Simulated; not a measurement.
# B2N3Ce3Ni2, PBE +U: a self-consistent calculation at fixed positions

Program: an electronic-structure code (development build), plane waves with its own PAW datasets. The cell is a slab in vacuum. It was generated, and needn't be a real material.

## Input

Lengths are in Å, energies in eV and positions fractional. Keys for the starting density, mixing and convergence are left out.

```yaml
crystal:
  lattice:
    - [10.298094, 0.0, 0.0]
    - [0.673666, 3.416718, 0.0]
    - [0.0, 0.0, 19.68954773]
  atoms:
    - { symbol: B, position: [0.603921, 0.150567, 0.43991843] }
    - { symbol: B, position: [0.420249, 0.762677, 0.53294003] }
    - { symbol: "N", position: [0.780152, 0.116454, 0.43170113] }
    - { symbol: "N", position: [0.274798, 0.868596, 0.55389024] }
    - { symbol: Ce, position: [0.278857, 0.351025, 0.46589335], spin: 1.0 }
    - { symbol: Ce, position: [0.764613, 0.627808, 0.51947782], spin: 1.0 }
    - { symbol: "N", position: [0.021101, 0.51095, 0.48842911] }
    - { symbol: Ce, position: [0.046766, 0.929419, 0.56829887], spin: 1.0 }
    - { symbol: Ni, position: [0.536776, 0.215798, 0.53159062], spin: 2.0 }
    - { symbol: Ni, position: [0.51921, 0.715967, 0.4481621], spin: 2.0 }
kpoints:
  mp_grid: { grid: [2, 5, 1], shift: [0.5, 0.5, 0.0] }
magnetization:
  spin_polarized: true
scf:
  occupations: { method: gaussian, width: 0.2147 }
hamiltonian:
  pseudopotentials: { kind: paw }
  xc: pbe
  hubbard:
    projectors: all-electron-ortho-atomic
    sites:
      - { species: Ce, l: f, u_eff: 5.82 }
      - { species: Ni, l: d, u_eff: 6.65 }
efield:
  axis: 3
  dipole_correction: true
basis:
  ecutwfc: 420
```

## Result

- Free energy: -32859.9162 eV per cell, -3285.9916 eV per atom (its zero depends on the PAW datasets)
- Energy extrapolated to zero smearing: -32859.8701 eV per cell
- Valence electrons: 93
- k-points at the start of the run: 5
- Spin: collinear
- Total spin moment of the cell: about 3.6 μB

Electrons near each atom are the smooth valence density's integral over a sphere (radii in Å: B 1.15, N 1.02, Ce 1.40, Ni 1.38). The spheres may overlap, only waves up to 11 Å⁻¹ are summed, and the values aren't ionic charges. The spin moments are the program's own, from other spheres that don't overlap.

| Atom | Electrons | Spin moment, μB |
|---|---|---|
| B 1 | 2.99 | 0.00 |
| B 2 | 3.28 | 0.00 |
| N 3 | 4.55 | 0.03 |
| N 4 | 4.93 | -0.01 |
| Ce 5 | 9.44 | 0.94 |
| Ce 6 | 9.43 | 0.97 |
| N 7 | 4.69 | -0.03 |
| Ce 8 | 9.58 | 0.93 |
| Ni 9 | 18.19 | 0.00 |
| Ni 10 | 18.36 | 0.02 |

Long-wave Fourier components of the smooth valence density, as its integral over the cell times exp(-iG·r), in electrons:

| h k l | d, Å | Re | Im |
|---|---|---|---|
| 0 0 1 | 19.689 | -87.9 | 0.29 |
| 1 0 0 | 10.104 | -24.8 | 3.01 |
| 0 0 2 | 9.845 | 73.8 | -0.27 |
| 1 0 1 | 8.989 | 26.4 | 3.17 |
| 1 0 -1 | 8.989 | 21.8 | -9.03 |
| 1 0 2 | 7.051 | -25.9 | -7.67 |
| 1 0 -2 | 7.051 | -18.3 | 13.1 |
| 0 0 3 | 6.563 | -54.3 | -0.01 |
| 1 0 3 | 5.504 | 22.5 | 9.30 |
| 1 0 -3 | 5.504 | 14.7 | -14.3 |
| 2 0 0 | 5.052 | 19.5 | -9.52 |
| 0 0 4 | 4.922 | 33.3 | 0.19 |
| 2 0 1 | 4.893 | -17.0 | 10.1 |
| 2 0 -1 | 4.893 | -19.9 | 7.88 |

This state isn't known to be the ground state. An open f shell has many self-consistent states, and a run often ends in a higher one.
